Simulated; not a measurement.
# C4O2PH9, r2SCAN: a self-consistent calculation at fixed positions

Program: an electronic-structure code (development build), plane waves with its own PAW datasets. The system is an isolated atom, molecule or cluster in a periodic box.

## Input

Lengths are in Å, energies in eV and positions fractional. Keys for the starting density, mixing and convergence are left out.

```yaml
crystal:
  lattice:
    - [16.287483, 0.0, 0.0]
    - [0.0, 13.172674, 0.0]
    - [0.0, 0.0, 14.052849]
  atoms:
    - { symbol: C, position: [0.630736633, 0.537902204, 0.478158993] }
    - { symbol: O, position: [0.563810355, 0.515559033, 0.542188894] }
    - { symbol: C, position: [0.491437395, 0.524646886, 0.506334754] }
    - { symbol: C, position: [0.462732668, 0.449029309, 0.433824503] }
    - { symbol: P, position: [0.354638842, 0.415399206, 0.45936852] }
    - { symbol: C, position: [0.425591889, 0.527157125, 0.585439531] }
    - { symbol: O, position: [0.340427418, 0.499198767, 0.547442128] }
    - { symbol: H, position: [0.686655499, 0.522735937, 0.502793185] }
    - { symbol: H, position: [0.613101853, 0.494742839, 0.409826822] }
    - { symbol: H, position: [0.624280805, 0.612562093, 0.459545865] }
    - { symbol: H, position: [0.487530401, 0.60324212, 0.470795807] }
    - { symbol: H, position: [0.464228912, 0.482847054, 0.363171428] }
    - { symbol: H, position: [0.503386424, 0.387437907, 0.434770797] }
    - { symbol: H, position: [0.313344501, 0.467880771, 0.38915987] }
    - { symbol: H, position: [0.447560465, 0.469386657, 0.636828572] }
    - { symbol: H, position: [0.421300376, 0.599854886, 0.624238197] }
kpoints:
  mp_grid: { grid: [1, 1, 1], shift: [0.0, 0.0, 0.0] }
magnetization:
  spin_polarized: false
scf:
  occupations: { method: gaussian, width: 0.1832 }
  lower_state_search: "off"
hamiltonian:
  pseudopotentials: { kind: paw }
  xc: r2scan
basis:
  ecutwfc: 500
```

## Result

- Free energy: -3044.2842 eV per cell, -190.2678 eV per atom (its zero depends on the PAW datasets)
- Energy extrapolated to zero smearing: -3044.2842 eV per cell
- Valence electrons: 42
- k-points at the start of the run: 1
- Spin: not polarised

Electrons near each atom are the smooth valence density's integral over a sphere (radii in Å: C 1.06, O 0.95, P 1.39, H 0.66). The spheres may overlap, only waves up to 11 Å⁻¹ are summed, and the values aren't ionic charges.

| Atom | Electrons |
|---|---|
| C 1 | 4.82 |
| O 2 | 6.14 |
| C 3 | 5.21 |
| C 4 | 4.68 |
| P 5 | 5.66 |
| C 6 | 4.52 |
| O 7 | 5.84 |
| H 8 | 1.01 |
| H 9 | 0.82 |
| H 10 | 0.98 |
| H 11 | 0.85 |
| H 12 | 0.88 |
| H 13 | 0.93 |
| H 14 | 0.80 |
| H 15 | 0.87 |
| H 16 | 0.87 |

Long-wave Fourier components of the smooth valence density, as its integral over the cell times exp(-iG·r), in electrons:

| h k l | d, Å | Re | Im |
|---|---|---|---|
| 1 0 0 | 16.288 | -32.4 | -6.42 |
| 0 0 1 | 14.053 | -38.0 | 0.98 |
| 0 1 0 | 13.173 | -38.8 | -0.21 |
| 1 0 1 | 10.640 | 30.4 | 4.32 |
| 1 0 -1 | 10.640 | 28.0 | 6.21 |
| 1 1 0 | 10.242 | 26.8 | 5.43 |
| 1 -1 0 | 10.242 | 33.2 | 5.90 |
| 0 1 1 | 9.611 | 33.2 | -1.21 |
| 0 1 -1 | 9.611 | 37.0 | 1.36 |
| 1 1 1 | 8.277 | -23.7 | -2.10 |
| 1 1 -1 | 8.277 | -24.3 | -6.52 |
| 1 -1 1 | 8.277 | -32.8 | -4.83 |
| 1 -1 -1 | 8.277 | -27.3 | -5.01 |
| 2 0 0 | 8.144 | 12.0 | 6.64 |

This state isn't known to be the ground state.
